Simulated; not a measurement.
# Fe4B4Tm2, a composed functional: a self-consistent calculation at fixed positions

Program: an electronic-structure code (development build), plane waves with its own PAW datasets. The cell is strained, with displaced atoms. It was generated, and needn't be a real material.

## Input

Lengths are in Å, energies in eV and positions fractional. Keys for the starting density, mixing and convergence are left out.

```yaml
crystal:
  lattice:
    - [-1.723796, 1.766844, 4.818285]
    - [3.441128, 0.03322, -0.014898]
    - [0.06644, 6.964129, 0.063701]
  atoms:
    - { symbol: Fe, position: [0.478495, 0.248004, 0.667234] }
    - { symbol: Fe, position: [0.474781, 0.253075, 0.147903] }
    - { symbol: Fe, position: [0.527119, 0.780587, 0.881815] }
    - { symbol: Fe, position: [0.456201, 0.788803, 0.385593] }
    - { symbol: B, position: [0.72571, 0.337534, 0.252322] }
    - { symbol: B, position: [0.77509, 0.473878, 0.812192] }
    - { symbol: B, position: [0.259095, 0.630764, 0.203121] }
    - { symbol: B, position: [0.21947, 0.666647, 0.699478] }
    - { symbol: Tm, position: [0.953529, 0.936011, 0.027421] }
    - { symbol: Tm, position: [0.016405, 0.049259, 0.474632] }
kpoints:
  mp_grid: { grid: [4, 6, 3], shift: [0.5, 0.0, 0.0] }
magnetization:
  spin_polarized: false
scf:
  occupations: { method: gaussian, width: 0.0813 }
  lower_state_search: "off"
hamiltonian:
  pseudopotentials: { kind: paw }
  xc:
    exchange: { pbe: { weight: 1.0, kappa: 0.791, mu: 0.1794 } }
    correlation: pbesol
basis:
  ecutwfc: 420
```

## Result

- Free energy: -44243.2023 eV per cell, -4424.3202 eV per atom (its zero depends on the PAW datasets)
- Energy extrapolated to zero smearing: -44243.1525 eV per cell
- Valence electrons: 122
- k-points at the start of the run: 36
- Spin: not polarised

Electrons near each atom are the smooth valence density's integral over a sphere (radii in Å: Fe 1.40, B 1.15, Tm 1.40). The spheres may overlap, only waves up to 11 Å⁻¹ are summed, and the values aren't ionic charges.

| Atom | Electrons |
|---|---|
| Fe 1 | 16.16 |
| Fe 2 | 17.08 |
| Fe 3 | 16.40 |
| Fe 4 | 16.65 |
| B 5 | 3.45 |
| B 6 | 3.00 |
| B 7 | 3.21 |
| B 8 | 2.86 |
| Tm 9 | 21.27 |
| Tm 10 | 21.15 |

Long-wave Fourier components of the smooth valence density, as its integral over the cell times exp(-iG·r), in electrons:

| h k l | d, Å | Re | Im |
|---|---|---|---|
| 0 0 1 | 6.507 | 2.13 | -5.89 |
| 1 0 0 | 4.794 | -16.4 | -1.91 |
| 1 0 1 | 4.752 | -5.61 | 6.12 |
| 1 0 -1 | 3.334 | 1.19 | 16.5 |
| 1 0 2 | 3.291 | 34.7 | 2.09 |
| 0 0 2 | 3.253 | 19.0 | 0.92 |
| 1 -1 0 | 3.247 | 25.7 | -0.64 |
| 0 1 0 | 3.229 | 31.7 | 1.78 |
| 0 1 1 | 3.068 | -2.35 | 4.34 |
| 1 -1 1 | 3.030 | 5.64 | -7.01 |
| 1 -1 -1 | 2.795 | 4.04 | -3.72 |
| 0 1 -1 | 2.744 | -1.39 | 13.8 |
| 2 0 1 | 2.565 | 5.89 | 2.30 |
| 0 1 2 | 2.471 | -6.61 | 15.2 |

This state isn't known to be the ground state.
